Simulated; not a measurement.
# Ga2Na2P4K4, r2SCAN: a self-consistent calculation at fixed positions

Program: an electronic-structure code (development build), plane waves with its own PAW datasets. The cell matches entry 8104512 of the Crystallography Open Database, at 1.024 times its volume per atom.

## Input

Lengths are in Å, energies in eV and positions fractional. Keys for the starting density, mixing and convergence are left out.

```yaml
crystal:
  lattice:
    - [0.0, 0.0, 6.451783]
    - [6.665465, 0.0, 0.0]
    - [3.332732, 7.302479, -3.225891]
  atoms:
    - { symbol: Ga, position: [0.75, 0.5, 0.0] }
    - { symbol: Ga, position: [0.25, 0.5, 0.0] }
    - { symbol: Na, position: [0.25, 0.0, 0.0] }
    - { symbol: Na, position: [0.75, 0.0, 0.0] }
    - { symbol: P, position: [0.59198, 0.60648, 0.18396] }
    - { symbol: P, position: [0.40802, 0.39352, 0.81604] }
    - { symbol: P, position: [0.90802, 0.79044, 0.81604] }
    - { symbol: P, position: [0.09198, 0.20956, 0.18396] }
    - { symbol: K, position: [0.82476, 0.41737, 0.64952] }
    - { symbol: K, position: [0.17524, 0.58263, 0.35048] }
    - { symbol: K, position: [0.67524, 0.06689, 0.35048] }
    - { symbol: K, position: [0.32476, 0.93311, 0.64952] }
kpoints:
  mp_grid: { grid: [3, 3, 3], shift: [0.0, 0.0, 0.5] }
magnetization:
  spin_polarized: false
scf:
  occupations: { method: fermi_dirac, width: 0.0606 }
  lower_state_search: "off"
hamiltonian:
  pseudopotentials: { kind: paw }
  xc: r2scan
basis:
  ecutwfc: 500
```

## Result

- Free energy: -19771.5287 eV per cell, -1647.6274 eV per atom (its zero depends on the PAW datasets)
- Energy extrapolated to zero smearing: -19771.5287 eV per cell
- Valence electrons: 100
- k-points at the start of the run: 8
- Spin: not polarised

Electrons near each atom are the smooth valence density's integral over a sphere (radii in Å: Ga 1.40, Na 1.40, P 1.39, K 1.40). The spheres may overlap, only waves up to 11 Å⁻¹ are summed, and the values aren't ionic charges.

| Atom | Electrons |
|---|---|
| Ga 1 | 12.06 |
| Ga 2 | 12.06 |
| Na 3 | 8.34 |
| Na 4 | 8.34 |
| P 5 | 4.47 |
| P 6 | 4.47 |
| P 7 | 4.47 |
| P 8 | 4.47 |
| K 9 | 7.83 |
| K 10 | 7.83 |
| K 11 | 7.83 |
| K 12 | 7.83 |

Long-wave Fourier components of the smooth valence density, as its integral over the cell times exp(-iG·r), in electrons:

| h k l | d, Å | Re | Im |
|---|---|---|---|
| 0 0 1 | 7.303 | 29.4 | 0.00 |
| 0 1 0 | 6.064 | -10.8 | 0.00 |
| 0 1 1 | 6.064 | -10.8 | 0.00 |
| 0 1 -1 | 3.931 | -6.11 | 0.00 |
| 0 1 2 | 3.931 | -6.11 | 0.00 |
| 1 1 1 | 3.914 | 9.53 | 0.00 |
| 1 1 -1 | 3.914 | -9.53 | 0.00 |
| 1 -1 0 | 3.914 | -9.53 | 0.00 |
| 1 -1 -2 | 3.914 | 9.53 | 0.00 |
| 0 0 2 | 3.651 | 19.8 | 0.00 |
| 0 2 1 | 3.333 | 3.81 | 0.00 |
| 2 0 -1 | 3.226 | -2.18 | 0.00 |
| 0 2 0 | 3.032 | 41.1 | 0.00 |
| 0 2 2 | 3.032 | 41.1 | 0.00 |

This state isn't known to be the ground state.
